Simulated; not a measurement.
# N2Nb2Cr2, PBE +U with spin-orbit coupling: a self-consistent calculation at fixed positions

Program: an electronic-structure code (development build), plane waves with its own PAW datasets. The cell is strained, with displaced atoms. It was generated, and needn't be a real material.

## Input

Lengths are in Å, energies in eV and positions fractional. Keys for the starting density, mixing and convergence are left out.

```yaml
crystal:
  lattice:
    - [3.01961, 0.028057, 0.090977]
    - [0.028057, 2.870239, 0.083837]
    - [0.221406, 0.20403, 7.161482]
  atoms:
    - { symbol: "N", position: [0.00244, 0.492503, 0.339963] }
    - { symbol: "N", position: [0.511818, 0.018535, 0.645085] }
    - { symbol: Nb, position: [0.022289, 0.469598, 0.670586], spin: 1, spin_axis: [0.03089, 0.02846, 0.99912] }
    - { symbol: Nb, position: [0.520955, 0.024294, 0.315515], spin: 1, spin_axis: [0.03089, 0.02846, 0.99912] }
    - { symbol: Cr, position: [0.992888, 0.501455, 0.081191], spin: 3, spin_axis: [0.03089, 0.02846, 0.99912] }
    - { symbol: Cr, position: [0.512167, 0.017274, 0.911529], spin: 3, spin_axis: [0.03089, 0.02846, 0.99912] }
kpoints:
  mp_grid: { grid: [6, 6, 3], shift: [0.0, 0.5, 0.0] }
magnetization:
  noncollinear: true
  spin_orbit: true
scf:
  occupations: { method: fermi_dirac }
hamiltonian:
  pseudopotentials: { kind: paw_fr }
  xc: pbe
  hubbard:
    projectors: all-electron-ortho-atomic
    sites: [{ species: Cr, l: d, u_eff: 2.11 }]
basis:
  ecutwfc: 420
```

## Result

- Free energy: -16628.6217 eV per cell, -2771.4369 eV per atom (its zero depends on the PAW datasets)
- Energy extrapolated to zero smearing: -16628.5782 eV per cell
- Valence electrons: 64
- k-points at the start of the run: 108
- Spin: spinor wavefunctions
- Total spin moment of the cell: about (0.0, 0.0, 0.1) μB

Electrons near each atom are the smooth valence density's integral over a sphere (radii in Å: N 1.02, Nb 1.40, Cr 1.40). The spheres may overlap, only waves up to 11 Å⁻¹ are summed, and the values aren't ionic charges. The spin moments are the program's own, under a smooth weight round each atom that overlaps its neighbours', so an atom can show some of a neighbour's spin and they needn't add up to the total.

| Atom | Electrons | Spin moment (x, y, z), μB |
|---|---|---|
| N 1 | 5.31 | 0.00, -0.03, -0.06 |
| N 2 | 5.29 | 0.00, 0.02, 0.05 |
| Nb 3 | 12.14 | -0.01, -0.07, -0.15 |
| Nb 4 | 12.14 | 0.01, 0.07, 0.15 |
| Cr 5 | 14.47 | -0.06, -0.50, -1.11 |
| Cr 6 | 14.34 | 0.07, 0.54, 1.19 |

Eigenvalues of the Hubbard occupation matrices (spin and orbital together):

- Cr 5 3d: 0.29 0.32 0.37 0.39 0.47 0.48 0.51 0.77 0.78 0.81
- Cr 6 3d: 0.28 0.32 0.35 0.36 0.47 0.48 0.52 0.78 0.80 0.82

Long-wave Fourier components of the smooth valence density, as the integral over the cell of the density times exp(-iG·r), in electrons:

| h k l | d, Å | Re | Im |
|---|---|---|---|
| 0 0 1 | 7.143 | 6.97 | -0.18 |
| 0 0 2 | 3.571 | -2.35 | -0.65 |
| 1 0 0 | 3.015 | 0.02 | 1.33 |
| 0 1 0 | 2.866 | -0.03 | -3.74 |
| 1 0 1 | 2.840 | 1.16 | -2.17 |
| 1 0 -1 | 2.720 | -1.12 | 4.08 |
| 0 1 1 | 2.714 | 0.85 | 3.71 |
| 0 1 -1 | 2.609 | -0.88 | -2.87 |
| 0 0 3 | 2.381 | 14.5 | 1.99 |
| 1 0 2 | 2.375 | -0.24 | -16.0 |
| 0 1 2 | 2.300 | -0.45 | 16.5 |
| 1 0 -2 | 2.238 | 1.75 | 15.6 |
| 0 1 -2 | 2.176 | -1.13 | -14.0 |
| 1 1 0 | 2.095 | -26.1 | 2.31 |

This state isn't known to be the ground state.
